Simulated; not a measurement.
# Cu4SnAg, a composed functional: a self-consistent calculation at fixed positions

Program: an electronic-structure code (development build), plane waves with its own PAW datasets. The cell is a known structure type with other elements put in, at an estimated volume. It was generated, and needn't be a real material.

## Input

Lengths are in Å, energies in eV and positions fractional. Keys for the starting density, mixing and convergence are left out.

```yaml
crystal:
  lattice:
    - [0.0, 3.534066, 3.534066]
    - [3.534066, 0.0, 3.534066]
    - [3.534066, 3.534066, 0.0]
  atoms:
    - { symbol: Cu, position: [0.625, 0.625, 0.625] }
    - { symbol: Cu, position: [0.125, 0.625, 0.625] }
    - { symbol: Cu, position: [0.625, 0.625, 0.125] }
    - { symbol: Cu, position: [0.625, 0.125, 0.625] }
    - { symbol: Sn, position: [0.0, 0.0, 0.0] }
    - { symbol: Ag, position: [0.25, 0.25, 0.25] }
kpoints:
  mp_grid: { grid: [5, 5, 5], shift: [0.0, 0.0, 0.0] }
magnetization:
  spin_polarized: false
scf:
  occupations: { method: methfessel_paxton, width: 0.0361 }
  lower_state_search: "off"
hamiltonian:
  pseudopotentials: { kind: paw }
  xc: { exchange: r2scan, correlation: pbesol }
basis:
  ecutwfc: 500
```

## Result

- Free energy: -40203.7208 eV per cell, -6700.6201 eV per atom (its zero depends on the PAW datasets)
- Energy extrapolated to zero smearing: -40203.7207 eV per cell
- Valence electrons: 109
- k-points at the start of the run: 10
- Spin: not polarised

Electrons near each atom are the smooth valence density's integral over a sphere (radii in Å: Cu 1.40, Sn 1.40, Ag 1.40). The spheres may overlap, only waves up to 11 Å⁻¹ are summed, and the values aren't ionic charges.

| Atom | Electrons |
|---|---|
| Cu 1 | 18.73 |
| Cu 2 | 18.73 |
| Cu 3 | 18.73 |
| Cu 4 | 18.73 |
| Sn 5 | 12.03 |
| Ag 6 | 17.91 |

Long-wave Fourier components of the smooth valence density, as its integral over the cell times exp(-iG·r), in electrons:

| h k l | d, Å | Re | Im |
|---|---|---|---|
| 0 1 0 | 4.081 | -13.0 | 8.03 |
| 1 0 0 | 4.081 | -13.0 | 8.03 |
| 1 1 1 | 4.081 | -13.0 | -8.03 |
| 0 0 1 | 4.081 | -13.0 | 8.03 |
| 1 1 0 | 3.534 | -4.81 | 0.00 |
| 0 1 1 | 3.534 | -4.81 | 0.00 |
| 1 0 1 | 3.534 | -4.81 | 0.00 |
| 1 -1 0 | 2.499 | 17.7 | 0.00 |
| 0 1 -1 | 2.499 | 17.7 | 0.00 |
| 1 0 -1 | 2.499 | 17.7 | 0.00 |
| 1 2 1 | 2.499 | 17.7 | 0.00 |
| 2 1 1 | 2.499 | 17.7 | 0.00 |
| 1 1 2 | 2.499 | 17.7 | 0.00 |
| 0 2 1 | 2.131 | 22.6 | 26.0 |

This state isn't known to be the ground state.
